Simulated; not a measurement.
# Ag2F2Cl, PBEsol: a self-consistent calculation at fixed positions

Program: an electronic-structure code (development build), plane waves with its own PAW datasets. The cell is a crystal's, with a point defect. It was generated, and needn't be a real material.

## Input

Lengths are in Å, energies in eV and positions fractional. Keys for the starting density, mixing and convergence are left out.

```yaml
crystal:
  lattice:
    - [-2.843488, 5.891455, 2.779788]
    - [2.63781, -0.023529, 2.621168]
    - [2.684849, 2.901692, -0.070567]
  atoms:
    - { symbol: Ag, position: [0.986751, 0.903004, 0.040823] }
    - { symbol: Ag, position: [0.476777, 0.496132, 0.042464] }
    - { symbol: F, position: [0.222941, 0.753094, 0.525895] }
    - { symbol: F, position: [0.765046, 0.2681, 0.46857] }
    - { symbol: Cl, position: [0.117796, 0.345952, 0.225823] }
kpoints:
  mp_grid: { grid: [3, 6, 6], shift: [0.0, 0.5, 0.0] }
magnetization:
  spin_polarized: false
scf:
  occupations: { method: fermi_dirac }
hamiltonian:
  pseudopotentials: { kind: paw }
  xc: pbesol
basis:
  ecutwfc: 420
```

## Result

- Free energy: -17701.3512 eV per cell, -3540.2702 eV per atom (its zero depends on the PAW datasets)
- Energy extrapolated to zero smearing: -17701.3049 eV per cell
- Valence electrons: 59
- k-points at the start of the run: 54
- Spin: not polarised

Electrons near each atom are the smooth valence density's integral over a sphere (radii in Å: Ag 1.40, F 0.96, Cl 1.28). The spheres may overlap, only waves up to 11 Å⁻¹ are summed, and the values aren't ionic charges.

| Atom | Electrons |
|---|---|
| Ag 1 | 18.12 |
| Ag 2 | 17.78 |
| F 3 | 6.62 |
| F 4 | 6.60 |
| Cl 5 | 6.43 |

Long-wave Fourier components of the smooth valence density, as its integral over the cell times exp(-iG·r), in electrons:

| h k l | d, Å | Re | Im |
|---|---|---|---|
| 1 0 0 | 6.576 | 6.30 | -5.08 |
| 1 0 1 | 3.476 | -1.87 | -4.18 |
| 2 0 0 | 3.288 | 15.4 | 1.41 |
| 0 0 1 | 3.240 | 15.0 | -10.8 |
| 0 1 0 | 3.227 | -5.10 | 4.12 |
| 0 1 1 | 3.223 | -5.33 | 9.51 |
| 1 -1 0 | 3.156 | 13.6 | -2.47 |
| 1 1 1 | 3.123 | 12.2 | 7.71 |
| 2 0 1 | 2.929 | 32.3 | -0.61 |
| 1 -1 -1 | 2.709 | 29.2 | 3.01 |
| 1 1 0 | 2.693 | 27.7 | 8.48 |
| 2 -1 0 | 2.574 | -0.72 | -6.39 |
| 1 0 -1 | 2.548 | -0.75 | 0.72 |
| 2 1 1 | 2.539 | -1.83 | 7.20 |

This state isn't known to be the ground state.
